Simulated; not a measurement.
# I2Dy2O2, revPBE +U: a self-consistent calculation at fixed positions

Program: an electronic-structure code (development build), plane waves with its own PAW datasets. The cell is a known structure type with other elements put in, at an estimated volume. It was generated, and needn't be a real material.

## Input

Lengths are in Å, energies in eV and positions fractional. Keys for the starting density, mixing and convergence are left out.

```yaml
crystal:
  lattice:
    - [3.959954, 0.0, 0.0]
    - [0.0, 3.959954, 0.0]
    - [0.0, 0.0, 9.338035]
  atoms:
    - { symbol: I, position: [0.0, 0.5, 0.68] }
    - { symbol: I, position: [0.5, 0.0, 0.32] }
    - { symbol: Dy, position: [0.0, 0.5, 0.125], spin: 5, spin_axis: [0.0, 0.0, 1.0] }
    - { symbol: Dy, position: [0.5, 0.0, 0.875], spin: -5, spin_axis: [0.0, 0.0, 1.0] }
    - { symbol: O, position: [0.0, 0.0, 0.0] }
    - { symbol: O, position: [0.5, 0.5, 0.0] }
kpoints:
  mp_grid: { grid: [5, 5, 2], shift: [0.5, 0.5, 0.5] }
magnetization:
  noncollinear: true
  spin_orbit: false
scf:
  occupations: { method: fermi_dirac }
hamiltonian:
  pseudopotentials: { kind: paw }
  xc: revpbe
  hubbard:
    projectors: all-electron-ortho-atomic
    sites: [{ species: Dy, l: f, u_eff: 2.54 }]
basis:
  ecutwfc: 420
```

## Result

- Free energy: -37412.9438 eV per cell, -6235.4906 eV per atom (its zero depends on the PAW datasets)
- Energy extrapolated to zero smearing: -37412.9437 eV per cell
- Valence electrons: 86
- k-points at the start of the run: 7
- Spin: spinor wavefunctions
- Total spin moment of the cell: about (0.0, 0.0, 0.0) μB

Electrons near each atom are the smooth valence density's integral over a sphere (radii in Å: I 1.40, Dy 1.40, O 0.95). The spheres may overlap, only waves up to 11 Å⁻¹ are summed, and the values aren't ionic charges. The spin moments are the program's own, under a smooth weight round each atom that overlaps its neighbours', so an atom can show some of a neighbour's spin and they needn't add up to the total.

| Atom | Electrons | Spin moment (x, y, z), μB |
|---|---|---|
| I 1 | 15.15 | 0.00, 0.00, 0.00 |
| I 2 | 15.15 | 0.00, 0.00, 0.00 |
| Dy 3 | 17.75 | 0.00, 0.00, 4.79 |
| Dy 4 | 17.75 | 0.00, 0.00, -4.79 |
| O 5 | 5.72 | 0.00, 0.00, 0.00 |
| O 6 | 5.72 | 0.00, 0.00, 0.00 |

Eigenvalues of the Hubbard occupation matrices (spin and orbital together):

- Dy 3 4f: 0.01 0.02 0.02 0.02 0.04 1.00 1.00 1.00 1.00 1.00 1.00 1.00 1.00 1.00
- Dy 4 4f: 0.01 0.02 0.02 0.02 0.04 1.00 1.00 1.00 1.00 1.00 1.00 1.00 1.00 1.00

Long-wave Fourier components of the smooth valence density, as its integral over the cell times exp(-iG·r), in electrons:

| h k l | d, Å | Re | Im |
|---|---|---|---|
| 0 0 1 | 9.338 | 24.6 | 0.00 |
| 0 0 2 | 4.669 | -6.16 | 0.00 |
| 0 1 1 | 3.646 | 0.00 | -1.42 |
| 0 1 -1 | 3.646 | 0.00 | 1.42 |
| 1 0 1 | 3.646 | 0.00 | 1.42 |
| 1 0 -1 | 3.646 | 0.00 | -1.42 |
| 0 0 3 | 3.113 | 11.3 | 0.00 |
| 0 1 2 | 3.020 | 0.00 | 40.8 |
| 0 1 -2 | 3.020 | 0.00 | -40.8 |
| 1 0 2 | 3.020 | 0.00 | -40.8 |
| 1 0 -2 | 3.020 | 0.00 | 40.8 |
| 1 1 0 | 2.800 | -34.0 | 0.00 |
| 1 -1 0 | 2.800 | -34.0 | 0.00 |
| 1 1 1 | 2.682 | -0.10 | 0.00 |

This state isn't known to be the ground state. An open f shell has many self-consistent states, and a run often ends in a higher one.
